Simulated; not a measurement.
# Bi2Cu2S4, PBE +U: a self-consistent calculation at fixed positions

Program: an electronic-structure code (development build), plane waves with its own PAW datasets. The cell is a known structure type with other elements put in, at an estimated volume. It was generated, and needn't be a real material.

## Input

Lengths are in Å, energies in eV and positions fractional. Keys for the starting density, mixing and convergence are left out.

```yaml
crystal:
  lattice:
    - [0.0, 5.33151517, 0.0]
    - [5.85264047, -2.66575759, 0.0]
    - [2.74923826, 2.66575759, -6.11303274]
  atoms:
    - { symbol: Bi, position: [0.034, 0.709, 0.641] }
    - { symbol: Bi, position: [0.966, 0.291, 0.359] }
    - { symbol: Cu, position: [0.254, 0.0, 0.0] }
    - { symbol: Cu, position: [0.746, 0.0, 0.0] }
    - { symbol: S, position: [0.259, 0.219, 0.701] }
    - { symbol: S, position: [0.741, 0.781, 0.299] }
    - { symbol: S, position: [0.416, 0.74, 0.908] }
    - { symbol: S, position: [0.584, 0.26, 0.092] }
kpoints:
  mp_grid: { grid: [4, 4, 3], shift: [0.0, 0.0, 0.0] }
magnetization:
  spin_polarized: true
scf:
  occupations: { method: fermi_dirac }
hamiltonian:
  pseudopotentials: { kind: paw }
  xc: pbe
  hubbard:
    projectors: all-electron-ortho-atomic
    sites:
      - { species: Cu, l: d, u_eff: 6.79 }
      - { species: S, l: p, u_eff: 0.0 }
    v: [{ species: [Cu, S], l: [d, p], v: 0.44, r_cut: 2.733 }]
basis:
  ecutwfc: 420
```

## Result

- Free energy: -41649.4734 eV per cell, -5206.1842 eV per atom (its zero depends on the PAW datasets)
- Energy extrapolated to zero smearing: -41649.4159 eV per cell
- Valence electrons: 92
- k-points at the start of the run: 26
- Spin: collinear, with every site's spin moment under 0.01 μB

Electrons near each atom are the smooth valence density's integral over a sphere (radii in Å: Bi 1.40, Cu 1.40, S 1.32). The spheres may overlap, only waves up to 11 Å⁻¹ are summed, and the values aren't ionic charges.

| Atom | Electrons |
|---|---|
| Bi 1 | 12.46 |
| Bi 2 | 12.46 |
| Cu 3 | 18.88 |
| Cu 4 | 18.88 |
| S 5 | 5.15 |
| S 6 | 5.15 |
| S 7 | 5.21 |
| S 8 | 5.21 |

Long-wave Fourier components of the smooth valence density, as the integral over the cell of the density times exp(-iG·r), in electrons:

| h k l | d, Å | Re | Im |
|---|---|---|---|
| 0 0 1 | 6.113 | 25.0 | 0.00 |
| 0 1 0 | 5.338 | 29.8 | 0.00 |
| 0 1 1 | 5.219 | 23.4 | 0.00 |
| 1 0 1 | 4.748 | -6.31 | 0.00 |
| 1 -1 0 | 4.748 | -6.31 | 0.00 |
| 1 0 0 | 4.191 | 11.9 | 0.00 |
| 1 -1 1 | 4.191 | 11.9 | 0.00 |
| 1 0 2 | 3.424 | -10.6 | 0.00 |
| 1 -1 -1 | 3.424 | -10.6 | 0.00 |
| 0 1 -1 | 3.390 | 43.5 | 0.00 |
| 0 1 2 | 3.300 | 37.3 | 0.00 |
| 1 1 1 | 3.131 | -5.28 | 0.00 |
| 1 -2 0 | 3.131 | -5.28 | 0.00 |
| 0 0 2 | 3.057 | 24.1 | 0.00 |

This state isn't known to be the ground state.
